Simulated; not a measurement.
# Pu2O4, PBE +U: a self-consistent calculation at fixed positions

Program: an electronic-structure code (development build), plane waves with its own PAW datasets. The cell is a known structure type with other elements put in, at an estimated volume. It was generated, and needn't be a real material.

## Input

Lengths are in Å, energies in eV and positions fractional. Keys for the starting density, mixing and convergence are left out.

```yaml
crystal:
  lattice:
    - [2.72870165, 2.72870165, 0.0]
    - [-2.72870165, 2.72870165, 0.0]
    - [0.0, 0.0, 5.4574033]
  symmetry: { detect: false, time_reversal: true }
  atoms:
    - { symbol: Pu, position: [0.0, 0.0, 0.0], spin: 4.0 }
    - { symbol: Pu, position: [0.5, 0.5, 0.5], spin: 4.0 }
    - { symbol: O, position: [0.5, 0.0, 0.25] }
    - { symbol: O, position: [0.0, 0.5, 0.75] }
    - { symbol: O, position: [0.5, 0.0, 0.75] }
    - { symbol: O, position: [0.0, 0.5, 0.25] }
kpoints:
  mp_grid: { grid: [5, 5, 4], shift: [0.0, 0.0, 0.5] }
magnetization:
  spin_polarized: true
scf:
  occupations: { method: fermi_dirac }
hamiltonian:
  pseudopotentials: { kind: paw }
  xc: pbe
  hubbard:
    projectors: all-electron-ortho-atomic
    sites: [{ species: Pu, l: f, u_eff: 6.88 }]
basis:
  ecutwfc: 420
```

## Result

- Free energy: -32417.1486 eV per cell, -5402.8581 eV per atom (its zero depends on the PAW datasets)
- Energy extrapolated to zero smearing: -32417.1486 eV per cell
- Valence electrons: 56
- k-points at the start of the run: 50
- Spin: collinear
- Total spin moment of the cell: about 8.0 μB

Electrons near each atom are the smooth valence density's integral over a sphere (radii in Å: Pu 1.40, O 0.95). The spheres may overlap, only waves up to 11 Å⁻¹ are summed, and the values aren't ionic charges. The spin moments are the program's own, from other spheres that don't overlap.

| Atom | Electrons | Spin moment, μB |
|---|---|---|
| Pu 1 | 13.07 | 3.71 |
| Pu 2 | 13.07 | 3.71 |
| O 3 | 5.74 | -0.05 |
| O 4 | 5.74 | -0.05 |
| O 5 | 5.74 | -0.05 |
| O 6 | 5.74 | -0.05 |

Long-wave Fourier components of the smooth valence density, as the integral over the cell of the density times exp(-iG·r), in electrons:

| h k l | d, Å | Re | Im |
|---|---|---|---|
| 0 1 1 | 3.151 | 15.6 | 0.00 |
| 0 1 -1 | 3.151 | 15.6 | 0.00 |
| 1 0 1 | 3.151 | 15.6 | 0.00 |
| 1 0 -1 | 3.151 | 15.6 | 0.00 |
| 1 -1 0 | 2.729 | -4.36 | 0.00 |
| 0 0 2 | 2.729 | -4.36 | 0.00 |
| 1 1 0 | 2.729 | -4.36 | 0.00 |
| 1 -1 2 | 1.929 | 17.7 | 0.00 |
| 1 -1 -2 | 1.929 | 17.7 | 0.00 |
| 2 0 0 | 1.929 | 17.7 | 0.00 |
| 0 2 0 | 1.929 | 17.7 | 0.00 |
| 1 1 2 | 1.929 | 17.7 | 0.00 |
| 1 1 -2 | 1.929 | 17.7 | 0.00 |
| 2 -1 0 | 1.726 | 0.05 | 0.00 |

This state isn't known to be the ground state. An open f shell has many self-consistent states, and a run often ends in a higher one.
